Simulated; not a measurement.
# C4K2Pd2, PBEsol with spin-orbit coupling: a self-consistent calculation at fixed positions

Program: an electronic-structure code (development build), plane waves with its own PAW datasets. The cell is a known structure type with other elements put in, at an estimated volume. It was generated, and needn't be a real material.

## Input

Lengths are in Å, energies in eV and positions fractional. Keys for the starting density, mixing and convergence are left out.

```yaml
crystal:
  lattice:
    - [4.93817699, 0.0, 0.0]
    - [0.0, 4.93817699, 0.0]
    - [0.0, 0.0, 7.65177021]
  atoms:
    - { symbol: C, position: [0.1223, 0.5, 0.5] }
    - { symbol: C, position: [0.5, 0.1223, 0.0] }
    - { symbol: C, position: [0.8777, 0.5, 0.5] }
    - { symbol: C, position: [0.5, 0.8777, 0.0] }
    - { symbol: K, position: [0.0, 0.0, 0.25] }
    - { symbol: K, position: [0.0, 0.0, 0.75] }
    - { symbol: Pd, position: [0.5, 0.5, 0.0], spin: 1, spin_axis: [0.0, 0.0, 1.0] }
    - { symbol: Pd, position: [0.5, 0.5, 0.5], spin: -1, spin_axis: [0.0, 0.0, 1.0] }
kpoints:
  mp_grid: { grid: [4, 4, 3], shift: [0.5, 0.5, 0.5] }
magnetization:
  noncollinear: true
  spin_orbit: true
scf:
  occupations: { method: fermi_dirac }
hamiltonian:
  pseudopotentials: { kind: paw_fr }
  xc: pbesol
basis:
  ecutwfc: 420
```

## Result

- Free energy: -17830.7048 eV per cell, -2228.8381 eV per atom (its zero depends on the PAW datasets)
- Energy extrapolated to zero smearing: -17830.6047 eV per cell
- Valence electrons: 70
- k-points at the start of the run: 6
- Spin: spinor wavefunctions, with every site's spin moment under 0.01 μB

Electrons near each atom are the smooth valence density's integral over a sphere (radii in Å: C 1.06, K 1.40, Pd 1.40). The spheres may overlap, only waves up to 11 Å⁻¹ are summed, and the values aren't ionic charges.

| Atom | Electrons |
|---|---|
| C 1 | 4.52 |
| C 2 | 4.52 |
| C 3 | 4.52 |
| C 4 | 4.52 |
| K 5 | 7.80 |
| K 6 | 7.80 |
| Pd 7 | 17.66 |
| Pd 8 | 17.66 |

Long-wave Fourier components of the smooth valence density, as its integral over the cell times exp(-iG·r), in electrons:

| h k l | d, Å | Re | Im |
|---|---|---|---|
| 0 1 0 | 4.938 | -18.4 | 0.00 |
| 1 0 0 | 4.938 | -18.4 | 0.00 |
| 0 1 1 | 4.149 | 10.6 | 0.00 |
| 0 1 -1 | 4.149 | 10.6 | 0.00 |
| 1 0 1 | 4.149 | -10.6 | 0.00 |
| 1 0 -1 | 4.149 | -10.6 | 0.00 |
| 0 0 2 | 3.826 | 26.6 | 0.00 |
| 1 1 0 | 3.492 | 29.3 | 0.00 |
| 1 -1 0 | 3.492 | 29.3 | 0.00 |
| 0 1 2 | 3.024 | -34.8 | 0.00 |
| 0 1 -2 | 3.024 | -34.8 | 0.00 |
| 1 0 2 | 3.024 | -34.8 | 0.00 |
| 1 0 -2 | 3.024 | -34.8 | 0.00 |
| 1 1 2 | 2.579 | 5.99 | 0.00 |

This state isn't known to be the ground state.
